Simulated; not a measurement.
# KSmS2, PBE: a self-consistent calculation at fixed positions

Program: an electronic-structure code (development build), plane waves with its own PAW datasets. The cell matches entry 2020010 of the Crystallography Open Database, at 1.028 times its volume per atom.

## Input

Lengths are in Å, energies in eV and positions fractional. Keys for the starting density, mixing and convergence are left out.

```yaml
crystal:
  lattice:
    - [2.077762, 3.598786, 0.0]
    - [-2.077762, 3.598786, 0.0]
    - [0.0, -2.399191, 7.363556]
  atoms:
    - { symbol: K, position: [0.0, 0.0, 0.0] }
    - { symbol: Sm, position: [0.5, 0.5, 0.5] }
    - { symbol: S, position: [0.2352, 0.2352, 0.7056] }
    - { symbol: S, position: [0.7648, 0.7648, 0.2944] }
kpoints:
  mp_grid: { grid: [5, 5, 3], shift: [0.0, 0.0, 0.0] }
magnetization:
  spin_polarized: false
scf:
  occupations: { method: fermi_dirac }
  lower_state_search: "off"
hamiltonian:
  pseudopotentials: { kind: paw }
  xc: pbe
basis:
  ecutwfc: 420
```

## Result

- Free energy: -11589.1833 eV per cell, -2897.2958 eV per atom (its zero depends on the PAW datasets)
- Energy extrapolated to zero smearing: -11588.7879 eV per cell
- Valence electrons: 37
- k-points at the start of the run: 24
- Spin: not polarised

Electrons near each atom are the smooth valence density's integral over a sphere (radii in Å: K 1.40, Sm 1.40, S 1.32). The spheres may overlap, only waves up to 11 Å⁻¹ are summed, and the values aren't ionic charges.

| Atom | Electrons |
|---|---|
| K 1 | 7.85 |
| Sm 2 | 13.62 |
| S 3 | 5.34 |
| S 4 | 5.34 |

Long-wave Fourier components of the smooth valence density, as its integral over the cell times exp(-iG·r), in electrons:

| h k l | d, Å | Re | Im |
|---|---|---|---|
| 0 0 1 | 7.364 | -9.09 | 0.00 |
| 0 0 2 | 3.682 | 10.0 | 0.00 |
| 0 1 0 | 3.552 | -3.50 | 0.00 |
| 1 0 0 | 3.552 | -3.50 | 0.00 |
| 1 1 -1 | 3.552 | -3.50 | 0.00 |
| 0 1 -1 | 3.422 | 8.85 | 0.00 |
| 1 0 -1 | 3.422 | 8.85 | 0.00 |
| 1 1 0 | 3.422 | 8.85 | 0.00 |
| 0 1 1 | 3.015 | 18.8 | 0.00 |
| 1 0 1 | 3.015 | 18.8 | 0.00 |
| 1 1 -2 | 3.015 | 18.8 | 0.00 |
| 0 1 -2 | 2.790 | -1.23 | 0.00 |
| 1 0 -2 | 2.790 | -1.23 | 0.00 |
| 1 1 1 | 2.790 | -1.23 | 0.00 |

This state isn't known to be the ground state.
